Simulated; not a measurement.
# SbRhMn, HSE06: a self-consistent calculation at fixed positions

Program: an electronic-structure code (development build), plane waves with its own PAW datasets. The cell matches entry 1538780 of the Crystallography Open Database, at 1.026 times its volume per atom.

## Input

Lengths are in Å, energies in eV and positions fractional. Keys for the starting density, mixing and convergence are left out.

```yaml
crystal:
  lattice:
    - [0.0, 3.098817, 3.098817]
    - [3.098817, 0.0, 3.098817]
    - [3.098817, 3.098817, 0.0]
  atoms:
    - { symbol: Sb, position: [0.0, 0.0, 0.0], spin: 0.0 }
    - { symbol: Rh, position: [0.25, 0.25, 0.25], spin: 1.0 }
    - { symbol: Mn, position: [0.5, 0.5, 0.5], spin: -4.5 }
kpoints:
  mp_grid: { grid: [3, 3, 3], shift: [0, 0, 0] }
magnetization:
  spin_polarized: true
scf:
  occupations: { method: gaussian, width: 0.1457 }
hamiltonian:
  pseudopotentials: { kind: paw }
  xc: hse06
basis:
  ecutwfc: 420
```

## Result

The hybrid ran on the mesh above. Its free energy and density were then corrected to a 5×5×5 mesh, by adding the change that a PBE run showed between the two meshes.

- Free energy: -16793.2459 eV per cell, -5597.7486 eV per atom (its zero depends on the PAW datasets)
- Valence electrons: 47
- k-points at the start of the run: 4
- Spin: collinear
- Total spin moment of the cell: about -4.5 μB

Electrons near each atom are the smooth valence density's integral over a sphere (radii in Å: Sb 1.40, Rh 1.40, Mn 1.40). The spheres may overlap, only waves up to 11 Å⁻¹ are summed, and the values aren't ionic charges. The spin moments are the program's own, from other spheres that don't overlap.

| Atom | Electrons | Spin moment, μB |
|---|---|---|
| Sb 1 | 13.18 | 0.07 |
| Rh 2 | 16.52 | -0.11 |
| Mn 3 | 14.00 | -4.33 |

Long-wave Fourier components of the smooth valence density, as its integral over the cell times exp(-iG·r), in electrons:

| h k l | d, Å | Re | Im |
|---|---|---|---|
| 0 0 1 | 3.578 | -1.22 | -12.3 |
| 0 1 0 | 3.578 | -1.22 | -12.3 |
| 1 0 0 | 3.578 | -1.22 | -12.3 |
| 1 1 1 | 3.578 | -1.22 | 12.3 |
| 0 1 1 | 3.099 | 8.49 | 0.00 |
| 1 0 1 | 3.099 | 8.49 | 0.00 |
| 1 1 0 | 3.099 | 8.49 | 0.00 |
| 0 1 -1 | 2.191 | 22.3 | 0.00 |
| 1 0 -1 | 2.191 | 22.3 | 0.00 |
| 1 1 2 | 2.191 | 22.3 | 0.00 |
| 1 -1 0 | 2.191 | 22.3 | 0.00 |
| 1 2 1 | 2.191 | 22.3 | 0.00 |
| 2 1 1 | 2.191 | 22.3 | 0.00 |
| 0 1 2 | 1.869 | -1.67 | 5.89 |

This state isn't known to be the ground state.
